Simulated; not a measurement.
# K4Mg16In11Pb, a composed functional: a self-consistent calculation at fixed positions

Program: an electronic-structure code (development build), plane waves with its own PAW datasets. The cell is a crystal's, with a point defect. It was generated, and needn't be a real material.

## Input

Lengths are in Å, energies in eV and positions fractional. Keys for the starting density, mixing and convergence are left out.

```yaml
crystal:
  lattice:
    - [9.010595, 0.120843, -0.070587]
    - [2.153015, -7.48057, -0.067511]
    - [4.604888, -0.024906, -13.044595]
  atoms:
    - { symbol: K, position: [0.037259, 0.359807, 0.744895] }
    - { symbol: K, position: [0.548518, 0.349749, 0.739417] }
    - { symbol: K, position: [0.468278, 0.646494, 0.252232] }
    - { symbol: K, position: [0.952, 0.635061, 0.247875] }
    - { symbol: Mg, position: [0.135298, 0.636549, 0.945435] }
    - { symbol: Mg, position: [0.62529, 0.628635, 0.944026] }
    - { symbol: Mg, position: [0.185893, 0.36505, 0.446485] }
    - { symbol: Mg, position: [0.686361, 0.35629, 0.444488] }
    - { symbol: Mg, position: [0.382157, 0.35718, 0.057016] }
    - { symbol: Mg, position: [0.874657, 0.355266, 0.055155] }
    - { symbol: Mg, position: [0.30676, 0.634034, 0.559275] }
    - { symbol: Mg, position: [0.817877, 0.642696, 0.555423] }
    - { symbol: Mg, position: [0.33439, 0.920095, 0.872315] }
    - { symbol: Mg, position: [0.840904, 0.927581, 0.875002] }
    - { symbol: Mg, position: [0.045458, 0.061956, 0.376413] }
    - { symbol: Mg, position: [0.549814, 0.075113, 0.370832] }
    - { symbol: Mg, position: [0.159308, 0.072222, 0.130335] }
    - { symbol: Mg, position: [0.656799, 0.06865, 0.126723] }
    - { symbol: Mg, position: [0.455365, 0.927676, 0.622178] }
    - { symbol: Mg, position: [0.956379, 0.936206, 0.623847] }
    - { symbol: In, position: [0.215146, 0.25813, 0.946247] }
    - { symbol: In, position: [0.715968, 0.264552, 0.946401] }
    - { symbol: In, position: [0.090614, 0.730917, 0.446506] }
    - { symbol: In, position: [0.581403, 0.729493, 0.444529] }
    - { symbol: In, position: [0.285568, 0.742776, 0.05434] }
    - { symbol: In, position: [0.790857, 0.723983, 0.0554] }
    - { symbol: Pb, position: [0.408062, 0.267525, 0.550944] }
    - { symbol: In, position: [0.918293, 0.26056, 0.551185] }
    - { symbol: In, position: [0.170971, 0.817824, 0.745712] }
    - { symbol: In, position: [0.674215, 0.816856, 0.750023] }
    - { symbol: In, position: [0.340749, 0.174931, 0.2513] }
    - { symbol: In, position: [0.820296, 0.183381, 0.253512] }
kpoints:
  mp_grid: { grid: [3, 3, 2], shift: [0.0, 0.5, 0.5] }
magnetization:
  spin_polarized: false
scf:
  occupations: { method: fermi_dirac }
  lower_state_search: "off"
hamiltonian:
  pseudopotentials: { kind: paw }
  xc: { exchange: { b88: 0.71, rpw86: 0.29 }, correlation: pbe }
basis:
  ecutwfc: 420
```

## Result

- Free energy: -110875.4825 eV per cell, -3464.8588 eV per atom (its zero depends on the PAW datasets)
- Energy extrapolated to zero smearing: -110875.1844 eV per cell
- Valence electrons: 353
- k-points at the start of the run: 9
- Spin: not polarised

Electrons near each atom are the smooth valence density's integral over a sphere (radii in Å: K 1.40, Mg 1.40, In 1.40, Pb 1.40). The spheres may overlap, only waves up to 11 Å⁻¹ are summed, and the values aren't ionic charges.

| Atom | Electrons |
|---|---|
| K 1 | 7.85 |
| K 2 | 7.85 |
| K 3 | 7.85 |
| K 4 | 7.84 |
| Mg 5 | 8.99 |
| Mg 6 | 8.99 |
| Mg 7 | 9.04 |
| Mg 8 | 9.03 |
| Mg 9 | 8.97 |
| Mg 10 | 9.01 |
| Mg 11 | 9.04 |
| Mg 12 | 8.98 |
| Mg 13 | 8.99 |
| Mg 14 | 8.96 |
| Mg 15 | 8.98 |
| Mg 16 | 9.03 |
| Mg 17 | 8.97 |
| Mg 18 | 8.99 |
| Mg 19 | 8.98 |
| Mg 20 | 9.01 |
| In 21 | 11.59 |
| In 22 | 11.65 |
| In 23 | 11.66 |
| In 24 | 11.61 |
| In 25 | 11.63 |
| In 26 | 11.61 |
| Pb 27 | 12.31 |
| In 28 | 11.66 |
| In 29 | 11.55 |
| In 30 | 11.53 |
| In 31 | 11.55 |
| In 32 | 11.56 |

Long-wave Fourier components of the smooth valence density, as its integral over the cell times exp(-iG·r), in electrons:

| h k l | d, Å | Re | Im |
|---|---|---|---|
| 0 0 1 | 13.007 | -3.05 | -0.67 |
| 1 0 1 | 8.272 | 1.79 | 4.27 |
| 1 0 0 | 8.216 | -1.15 | 0.03 |
| 0 1 0 | 7.508 | 9.93 | -1.38 |
| 0 1 1 | 6.541 | -28.1 | 0.52 |
| 0 0 2 | 6.504 | 50.1 | -1.94 |
| 0 1 -1 | 6.465 | 28.5 | 1.80 |
| 1 1 1 | 6.436 | 0.14 | -1.58 |
| 1 1 0 | 6.374 | 2.25 | 0.33 |
| 1 0 2 | 6.174 | 0.37 | -3.71 |
| 1 0 -1 | 6.105 | -2.11 | -0.87 |
| 1 1 2 | 5.309 | 2.63 | 2.74 |
| 1 1 -1 | 5.205 | 0.15 | -4.07 |
| 1 -1 0 | 4.970 | -2.11 | -2.96 |

This state isn't known to be the ground state.
